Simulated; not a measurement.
# B2Co3Hf, PBEsol +U: a self-consistent calculation at fixed positions

Program: an electronic-structure code (development build), plane waves with its own PAW datasets. The cell is strained, with displaced atoms. It was generated, and needn't be a real material.

## Input

Lengths are in Å, energies in eV and positions fractional. Keys for the starting density, mixing and convergence are left out.

```yaml
crystal:
  lattice:
    - [2.399576, 4.284253, 0.006576]
    - [-2.508478, 4.347128, -0.027356]
    - [0.021285, -0.007526, 3.149135]
  atoms:
    - { symbol: B, position: [0.260254, 0.404572, 0.935262] }
    - { symbol: B, position: [0.672646, 0.669024, 0.020961] }
    - { symbol: Co, position: [0.523331, 0.456002, 0.543633] }
    - { symbol: Co, position: [0.521104, 0.022615, 0.488163] }
    - { symbol: Co, position: [0.946624, 0.464839, 0.584555] }
    - { symbol: Hf, position: [0.949973, 0.979494, 0.945398] }
kpoints:
  mp_grid: { grid: [4, 4, 6], shift: [0.0, 0.5, 0.5] }
magnetization:
  spin_polarized: false
scf:
  occupations: { method: fermi_dirac }
  lower_state_search: "off"
hamiltonian:
  pseudopotentials: { kind: paw }
  xc: pbesol
  hubbard:
    projectors: all-electron-ortho-atomic
    sites: [{ species: Co, l: d, u_eff: 4.29 }]
basis:
  ecutwfc: 420
```

## Result

- Free energy: -31172.4856 eV per cell, -5195.4143 eV per atom (its zero depends on the PAW datasets)
- Energy extrapolated to zero smearing: -31172.4376 eV per cell
- Valence electrons: 83
- k-points at the start of the run: 48
- Spin: not polarised

Electrons near each atom are the smooth valence density's integral over a sphere (radii in Å: B 1.15, Co 1.39, Hf 1.40). The spheres may overlap, only waves up to 11 Å⁻¹ are summed, and the values aren't ionic charges.

| Atom | Electrons |
|---|---|
| B 1 | 3.12 |
| B 2 | 3.07 |
| Co 3 | 17.66 |
| Co 4 | 17.37 |
| Co 5 | 17.96 |
| Hf 6 | 24.08 |

Eigenvalues of the Hubbard occupation matrices (for one spin):

- Co 3 3d: 0.70 0.76 0.81 0.85 0.88
- Co 4 3d: 0.72 0.76 0.78 0.84 0.89
- Co 5 3d: 0.72 0.76 0.81 0.84 0.88

Long-wave Fourier components of the smooth valence density, as its integral over the cell times exp(-iG·r), in electrons:

| h k l | d, Å | Re | Im |
|---|---|---|---|
| 1 1 0 | 4.315 | 4.77 | 7.22 |
| 0 1 0 | 4.312 | 4.26 | -5.96 |
| 1 0 0 | 4.220 | 3.63 | 15.1 |
| 0 0 1 | 3.149 | -17.0 | 15.7 |
| 0 1 -1 | 2.561 | 20.4 | 13.9 |
| 1 1 -1 | 2.549 | 20.3 | 3.35 |
| 1 1 1 | 2.538 | 20.7 | 10.3 |
| 1 0 1 | 2.535 | 22.8 | 6.26 |
| 0 1 1 | 2.526 | 23.7 | 4.20 |
| 1 0 -1 | 2.512 | 29.3 | -10.2 |
| 1 2 0 | 2.509 | 1.72 | 15.8 |
| 2 1 0 | 2.454 | 4.41 | -2.50 |
| 1 -1 0 | 2.453 | 3.83 | -2.49 |
| 2 2 0 | 2.157 | 30.8 | 16.7 |

This state isn't known to be the ground state.
